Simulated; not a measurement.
# KNb, PBE with spin-orbit coupling: a self-consistent calculation at fixed positions

Program: an electronic-structure code (development build), plane waves with its own PAW datasets. The cell is a known structure type with other elements put in, at an estimated volume. It was generated, and needn't be a real material.

## Input

Lengths are in Å, energies in eV and positions fractional. Keys for the starting density, mixing and convergence are left out.

```yaml
crystal:
  lattice:
    - [0.0, 3.157396, 3.157396]
    - [3.157396, 0.0, 3.157396]
    - [3.157396, 3.157396, 0.0]
  atoms:
    - { symbol: K, position: [0.0, 0.0, 0.0] }
    - { symbol: Nb, position: [0.5, 0.5, 0.5], spin: 1, spin_axis: [0.70711, 0.70711, 0.0] }
kpoints:
  mp_grid: { grid: [5, 5, 5], shift: [0.0, 0.0, 0.0] }
magnetization:
  noncollinear: true
  spin_orbit: true
scf:
  occupations: { method: fermi_dirac }
hamiltonian:
  pseudopotentials: { kind: paw_fr }
  xc: pbe
basis:
  ecutwfc: 420
```

## Result

- Free energy: -6085.4867 eV per cell, -3042.7434 eV per atom (its zero depends on the PAW datasets)
- Energy extrapolated to zero smearing: -6085.4208 eV per cell
- Valence electrons: 22
- k-points at the start of the run: 27
- Spin: spinor wavefunctions
- Total spin moment of the cell: about (2.3, 2.3, 0.0) μB

Electrons near each atom are the smooth valence density's integral over a sphere (radii in Å: K 1.40, Nb 1.40). The spheres may overlap, only waves up to 11 Å⁻¹ are summed, and the values aren't ionic charges. The spin moments are the program's own, under a smooth weight round each atom that overlaps its neighbours', so an atom can show some of a neighbour's spin and they needn't add up to the total.

| Atom | Electrons | Spin moment (x, y, z), μB |
|---|---|---|
| K 1 | 8.00 | 0.09, 0.09, 0.00 |
| Nb 2 | 11.08 | 1.25, 1.25, 0.00 |

Long-wave Fourier components of the smooth valence density, as its integral over the cell times exp(-iG·r), in electrons:

| h k l | d, Å | Re | Im |
|---|---|---|---|
| 0 1 0 | 3.646 | -2.28 | 0.00 |
| 1 0 0 | 3.646 | -2.28 | 0.00 |
| 1 1 1 | 3.646 | -2.28 | 0.00 |
| 0 0 1 | 3.646 | -2.28 | 0.00 |
| 0 1 1 | 3.157 | 12.3 | 0.00 |
| 1 0 1 | 3.157 | 12.3 | 0.00 |
| 1 1 0 | 3.157 | 12.3 | 0.00 |
| 1 1 2 | 2.233 | 8.24 | 0.00 |
| 1 2 1 | 2.233 | 8.24 | 0.00 |
| 1 -1 0 | 2.233 | 8.24 | 0.00 |
| 2 1 1 | 2.233 | 8.24 | 0.00 |
| 0 1 -1 | 2.233 | 8.24 | 0.00 |
| 1 0 -1 | 2.233 | 8.24 | 0.00 |
| 0 2 1 | 1.904 | -0.81 | 0.00 |

This state isn't known to be the ground state.
